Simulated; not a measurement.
# SBeO4, a composed functional: a self-consistent calculation at fixed positions

Program: an electronic-structure code (development build), plane waves with its own PAW datasets. The cell is strained, with displaced atoms. It was generated, and needn't be a real material.

## Input

Lengths are in Å, energies in eV and positions fractional. Keys for the starting density, mixing and convergence are left out.

```yaml
crystal:
  lattice:
    - [0.114472, 4.61882, -0.003066]
    - [4.494334, 0.114472, 0.040052]
    - [2.273628, 2.369002, -3.440252]
  atoms:
    - { symbol: S, position: [0.026234, 0.998008, 0.963587] }
    - { symbol: Be, position: [0.730009, 0.238804, 0.534555] }
    - { symbol: O, position: [0.399876, 0.989083, 0.778361] }
    - { symbol: O, position: [0.969564, 0.115721, 0.268788] }
    - { symbol: O, position: [0.875393, 0.261218, 0.734415] }
    - { symbol: O, position: [0.729082, 0.602023, 0.297478] }
kpoints:
  mp_grid: { grid: [5, 5, 5], shift: [0.0, 0.0, 0.0] }
magnetization:
  spin_polarized: false
scf:
  occupations: { method: gaussian, width: 0.1062 }
  lower_state_search: "off"
hamiltonian:
  pseudopotentials: { kind: paw }
  xc:
    exchange: { pbe: { weight: 1.0, kappa: 0.793, mu: 0.1435 } }
    correlation: pbe
basis:
  ecutwfc: 420
```

## Result

- Free energy: -3220.0090 eV per cell, -536.6682 eV per atom (its zero depends on the PAW datasets)
- Energy extrapolated to zero smearing: -3220.0090 eV per cell
- Valence electrons: 32
- k-points at the start of the run: 63
- Spin: not polarised

Electrons near each atom are the smooth valence density's integral over a sphere (radii in Å: S 1.32, Be 1.31, O 0.95). The spheres may overlap, only waves up to 11 Å⁻¹ are summed, and the values aren't ionic charges.

| Atom | Electrons |
|---|---|
| S 1 | 7.95 |
| Be 2 | 7.14 |
| O 3 | 5.99 |
| O 4 | 5.81 |
| O 5 | 5.86 |
| O 6 | 5.78 |

Long-wave Fourier components of the smooth valence density, as the integral over the cell of the density times exp(-iG·r), in electrons:

| h k l | d, Å | Re | Im |
|---|---|---|---|
| 1 0 1 | 3.842 | 6.65 | -7.84 |
| 1 0 0 | 3.835 | 6.77 | 6.87 |
| 0 1 0 | 3.797 | 7.45 | -5.75 |
| 0 1 1 | 3.736 | 8.76 | 6.10 |
| 0 0 1 | 3.458 | 0.38 | 0.72 |
| 1 1 1 | 3.302 | 1.31 | -0.84 |
| 1 -1 0 | 3.140 | 0.42 | 0.54 |
| 1 1 0 | 2.402 | 2.54 | -10.6 |
| 1 1 2 | 2.374 | 2.69 | 8.13 |
| 1 -1 1 | 2.341 | 0.16 | -10.5 |
| 1 -1 -1 | 2.309 | 0.20 | 9.67 |
| 2 0 1 | 2.307 | -4.26 | 1.38 |
| 0 2 1 | 2.245 | -5.50 | 0.31 |
| 0 1 -1 | 2.066 | -0.85 | -3.08 |

This state isn't known to be the ground state.
